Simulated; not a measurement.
# O3TiLa, r2SCAN with spin-orbit coupling: a self-consistent calculation at fixed positions

Program: an electronic-structure code (development build), plane waves with its own PAW datasets. The cell is strained, with displaced atoms. It was generated, and needn't be a real material.

## Input

Lengths are in Å, energies in eV and positions fractional. Keys for the starting density, mixing and convergence are left out.

```yaml
crystal:
  lattice:
    - [3.863686, -0.015144, 0.044926]
    - [-0.015144, 3.818246, -0.022813]
    - [0.044926, -0.022813, 3.837354]
  atoms:
    - { symbol: O, position: [0.505632, 0.502205, 0.992256] }
    - { symbol: O, position: [0.005785, 0.493698, 0.49154] }
    - { symbol: O, position: [0.505566, 0.987833, 0.498717] }
    - { symbol: Ti, position: [0.509246, 0.499676, 0.500389], spin: 1, spin_axis: [0.01171, -0.00594, 0.99991] }
    - { symbol: La, position: [0.985274, 0.977024, 0.985248] }
kpoints:
  mp_grid: { grid: [5, 5, 5], shift: [0.0, 0.5, 0.0] }
magnetization:
  noncollinear: true
  spin_orbit: true
scf:
  occupations: { method: fermi_dirac }
hamiltonian:
  pseudopotentials: { kind: paw_fr }
  xc: r2scan
basis:
  ecutwfc: 500
```

## Result

- Free energy: -10469.2558 eV per cell, -2093.8512 eV per atom (its zero depends on the PAW datasets)
- Energy extrapolated to zero smearing: -10469.2199 eV per cell
- Valence electrons: 41
- k-points at the start of the run: 125
- Spin: spinor wavefunctions
- Total spin moment of the cell: about (0.0, 0.0, 0.1) μB

Electrons near each atom are the smooth valence density's integral over a sphere (radii in Å: O 0.95, Ti 1.40, La 1.40). The spheres may overlap, only waves up to 11 Å⁻¹ are summed, and the values aren't ionic charges. The spin moments are the program's own, under a smooth weight round each atom that overlaps its neighbours', so an atom can show some of a neighbour's spin and they needn't add up to the total.

| Atom | Electrons | Spin moment (x, y, z), μB |
|---|---|---|
| O 1 | 5.84 | 0.00, 0.00, 0.01 |
| O 2 | 5.83 | 0.00, 0.00, 0.01 |
| O 3 | 5.85 | 0.00, 0.00, 0.01 |
| Ti 4 | 12.61 | 0.00, 0.00, 0.05 |
| La 5 | 8.19 | 0.00, 0.00, 0.01 |

Long-wave Fourier components of the smooth valence density, as its integral over the cell times exp(-iG·r), in electrons:

| h k l | d, Å | Re | Im |
|---|---|---|---|
| 1 0 0 | 3.863 | -8.03 | 1.22 |
| 0 0 1 | 3.836 | -8.05 | 0.49 |
| 0 1 0 | 3.818 | -8.10 | 1.07 |
| 1 0 1 | 2.754 | 5.87 | -0.02 |
| 1 -1 0 | 2.726 | 5.87 | 0.13 |
| 0 1 -1 | 2.722 | 5.84 | 0.12 |
| 1 1 0 | 2.705 | 5.66 | 0.01 |
| 1 0 -1 | 2.691 | 5.74 | 0.18 |
| 0 1 1 | 2.690 | 5.62 | 0.66 |
| 1 -1 1 | 2.249 | 7.25 | 0.08 |
| 1 1 1 | 2.219 | 7.00 | 1.35 |
| 1 1 -1 | 2.203 | 6.98 | 0.18 |
| 1 -1 -1 | 2.196 | 6.91 | -1.08 |
| 2 0 0 | 1.931 | 14.5 | -0.94 |

This state isn't known to be the ground state.
